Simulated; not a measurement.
# Au4La2, a composed functional: a self-consistent calculation at fixed positions

Program: an electronic-structure code (development build), plane waves with its own PAW datasets. The cell is a known structure type with other elements put in, at an estimated volume. It was generated, and needn't be a real material.

## Input

Lengths are in Å, energies in eV and positions fractional. Keys for the starting density, mixing and convergence are left out.

```yaml
crystal:
  lattice:
    - [0.0, 4.02211, 4.02211]
    - [4.02211, 0.0, 4.02211]
    - [4.02211, 4.02211, 0.0]
  atoms:
    - { symbol: Au, position: [0.625, 0.625, 0.625] }
    - { symbol: Au, position: [0.125, 0.625, 0.625] }
    - { symbol: Au, position: [0.625, 0.625, 0.125] }
    - { symbol: Au, position: [0.625, 0.125, 0.625] }
    - { symbol: La, position: [0.0, 0.0, 0.0] }
    - { symbol: La, position: [0.25, 0.25, 0.25] }
kpoints:
  mp_grid: { grid: [4, 4, 4], shift: [0.0, 0.0, 0.0] }
magnetization:
  spin_polarized: false
scf:
  occupations: { method: gaussian, width: 0.196 }
  lower_state_search: "off"
hamiltonian:
  pseudopotentials: { kind: paw }
  xc: { exchange: slater, correlation: lyp }
basis:
  ecutwfc: 420
```

## Result

- Free energy: -63045.7182 eV per cell, -10507.6197 eV per atom (its zero depends on the PAW datasets)
- Energy extrapolated to zero smearing: -63045.6493 eV per cell
- Valence electrons: 98
- k-points at the start of the run: 8
- Spin: not polarised

Electrons near each atom are the smooth valence density's integral over a sphere (radii in Å: Au 1.40, La 1.40). The spheres may overlap, only waves up to 11 Å⁻¹ are summed, and the values aren't ionic charges.

| Atom | Electrons |
|---|---|
| Au 1 | 17.90 |
| Au 2 | 17.90 |
| Au 3 | 17.90 |
| Au 4 | 17.90 |
| La 5 | 8.22 |
| La 6 | 8.22 |

Long-wave Fourier components of the smooth valence density, as the integral over the cell of the density times exp(-iG·r), in electrons:

| h k l | d, Å | Re | Im |
|---|---|---|---|
| 0 0 1 | 4.644 | -14.9 | 14.9 |
| 0 1 0 | 4.644 | -14.9 | 14.9 |
| 1 0 0 | 4.644 | -14.9 | 14.9 |
| 1 1 1 | 4.644 | -14.9 | -14.9 |
| 0 1 -1 | 2.844 | 7.11 | 0.00 |
| 1 0 -1 | 2.844 | 7.11 | 0.00 |
| 1 1 2 | 2.844 | 7.11 | 0.00 |
| 1 -1 0 | 2.844 | 7.11 | 0.00 |
| 1 2 1 | 2.844 | 7.11 | 0.00 |
| 2 1 1 | 2.844 | 7.11 | 0.00 |
| 0 1 2 | 2.425 | 15.7 | 15.7 |
| 0 2 1 | 2.425 | 15.7 | 15.7 |
| 1 0 2 | 2.425 | 15.7 | 15.7 |
| 1 -1 1 | 2.425 | 15.7 | -15.7 |

This state isn't known to be the ground state.
